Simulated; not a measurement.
# GaNi2Hf, PBE: a self-consistent calculation at fixed positions

Program: an electronic-structure code (development build), plane waves with its own PAW datasets. The cell matches entry 1523077 of the Crystallography Open Database, at 1.021 times its volume per atom.

## Input

Lengths are in Å, energies in eV and positions fractional. Keys for the starting density, mixing and convergence are left out.

```yaml
crystal:
  lattice:
    - [0.0, 3.043764, 3.043764]
    - [3.043764, 0.0, 3.043764]
    - [3.043764, 3.043764, 0.0]
  atoms:
    - { symbol: Ga, position: [0.0, 0.0, 0.0] }
    - { symbol: Ni, position: [0.25, 0.25, 0.25] }
    - { symbol: Ni, position: [0.75, 0.75, 0.75] }
    - { symbol: Hf, position: [0.5, 0.5, 0.5] }
kpoints:
  mp_grid: { grid: [5, 5, 5], shift: [0.0, 0.0, 0.0] }
magnetization:
  spin_polarized: false
scf:
  occupations: { method: fermi_dirac }
  lower_state_search: "off"
hamiltonian:
  pseudopotentials: { kind: paw }
  xc: pbe
basis:
  ecutwfc: 420
```

## Result

- Free energy: -31186.0265 eV per cell, -7796.5066 eV per atom (its zero depends on the PAW datasets)
- Energy extrapolated to zero smearing: -31185.9759 eV per cell
- Valence electrons: 75
- k-points at the start of the run: 10
- Spin: not polarised

Electrons near each atom are the smooth valence density's integral over a sphere (radii in Å: Ga 1.40, Ni 1.38, Hf 1.40). The spheres may overlap, only waves up to 11 Å⁻¹ are summed, and the values aren't ionic charges.

| Atom | Electrons |
|---|---|
| Ga 1 | 12.30 |
| Ni 2 | 17.85 |
| Ni 3 | 17.85 |
| Hf 4 | 24.21 |

Long-wave Fourier components of the smooth valence density, as its integral over the cell times exp(-iG·r), in electrons:

| h k l | d, Å | Re | Im |
|---|---|---|---|
| 0 0 1 | 3.515 | -9.24 | 0.00 |
| 0 1 0 | 3.515 | -9.24 | 0.00 |
| 1 0 0 | 3.515 | -9.24 | 0.00 |
| 1 1 1 | 3.515 | -9.24 | 0.00 |
| 0 1 1 | 3.044 | -0.77 | 0.00 |
| 1 0 1 | 3.044 | -0.77 | 0.00 |
| 1 1 0 | 3.044 | -0.77 | 0.00 |
| 0 1 -1 | 2.152 | 42.6 | 0.00 |
| 1 0 -1 | 2.152 | 42.6 | 0.00 |
| 1 1 2 | 2.152 | 42.6 | 0.00 |
| 1 2 1 | 2.152 | 42.6 | 0.00 |
| 1 -1 0 | 2.152 | 42.6 | 0.00 |
| 2 1 1 | 2.152 | 42.6 | 0.00 |
| 0 1 2 | 1.835 | -4.43 | 0.00 |

This state isn't known to be the ground state.
